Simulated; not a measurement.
# NaRbCs2Cl6, PBE: a self-consistent calculation at fixed positions

Program: an electronic-structure code (development build), plane waves with its own PAW datasets. The cell is a known structure type with other elements put in, then strained and with its atoms displaced. It was generated, and needn't be a real material.

## Input

Lengths are in Å, energies in eV and positions fractional. Keys for the starting density, mixing and convergence are left out.

```yaml
crystal:
  lattice:
    - [-0.006281, 5.494315, 5.522815]
    - [5.487845, 0.005481, 5.511053]
    - [5.4912, 5.485907, 0.002126]
  atoms:
    - { symbol: Na, position: [0.970222, 0.970135, 0.015254] }
    - { symbol: Rb, position: [0.488059, 0.474078, 0.548199] }
    - { symbol: Cs, position: [0.248391, 0.270225, 0.237445] }
    - { symbol: Cs, position: [0.73136, 0.734044, 0.755725] }
    - { symbol: Cl, position: [0.7094, 0.241477, 0.282028] }
    - { symbol: Cl, position: [0.275768, 0.743908, 0.298099] }
    - { symbol: Cl, position: [0.290285, 0.782778, 0.739788] }
    - { symbol: Cl, position: [0.721053, 0.237454, 0.785274] }
    - { symbol: Cl, position: [0.181154, 0.217923, 0.827679] }
    - { symbol: Cl, position: [0.729632, 0.722077, 0.263591] }
kpoints:
  mp_grid: { grid: [3, 3, 3], shift: [0.0, 0.0, 0.5] }
magnetization:
  spin_polarized: false
scf:
  occupations: { method: fermi_dirac }
  lower_state_search: "off"
hamiltonian:
  pseudopotentials: { kind: paw }
  xc: pbe
basis:
  ecutwfc: 420
```

## Result

- Free energy: -22584.1307 eV per cell, -2258.4131 eV per atom (its zero depends on the PAW datasets)
- Energy extrapolated to zero smearing: -22583.9189 eV per cell
- Valence electrons: 78
- k-points at the start of the run: 14
- Spin: not polarised

Electrons near each atom are the smooth valence density's integral over a sphere (radii in Å: Na 1.40, Rb 1.40, Cs 1.40, Cl 1.28). The spheres may overlap, only waves up to 11 Å⁻¹ are summed, and the values aren't ionic charges.

| Atom | Electrons |
|---|---|
| Na 1 | 8.34 |
| Rb 2 | 7.68 |
| Cs 3 | 6.67 |
| Cs 4 | 6.68 |
| Cl 5 | 6.12 |
| Cl 6 | 6.11 |
| Cl 7 | 6.15 |
| Cl 8 | 6.17 |
| Cl 9 | 6.11 |
| Cl 10 | 6.16 |

Long-wave Fourier components of the smooth valence density, as its integral over the cell times exp(-iG·r), in electrons:

| h k l | d, Å | Re | Im |
|---|---|---|---|
| 1 0 0 | 6.359 | -3.41 | 1.46 |
| 1 1 1 | 6.350 | 1.83 | 2.87 |
| 0 0 1 | 6.346 | 2.17 | 0.97 |
| 0 1 0 | 6.341 | 1.27 | 0.27 |
| 1 1 0 | 5.516 | 13.7 | -1.35 |
| 0 1 1 | 5.493 | 13.5 | -2.11 |
| 1 0 1 | 5.487 | 14.4 | 0.12 |
| 1 0 -1 | 3.896 | 13.8 | 1.58 |
| 2 1 1 | 3.895 | 12.0 | 0.74 |
| 1 2 1 | 3.889 | 12.3 | 1.62 |
| 0 1 -1 | 3.885 | 12.7 | -3.08 |
| 1 -1 0 | 3.883 | 12.4 | 0.79 |
| 1 1 2 | 3.881 | 13.0 | 5.22 |
| 2 1 0 | 3.327 | -6.56 | 0.74 |

This state isn't known to be the ground state.
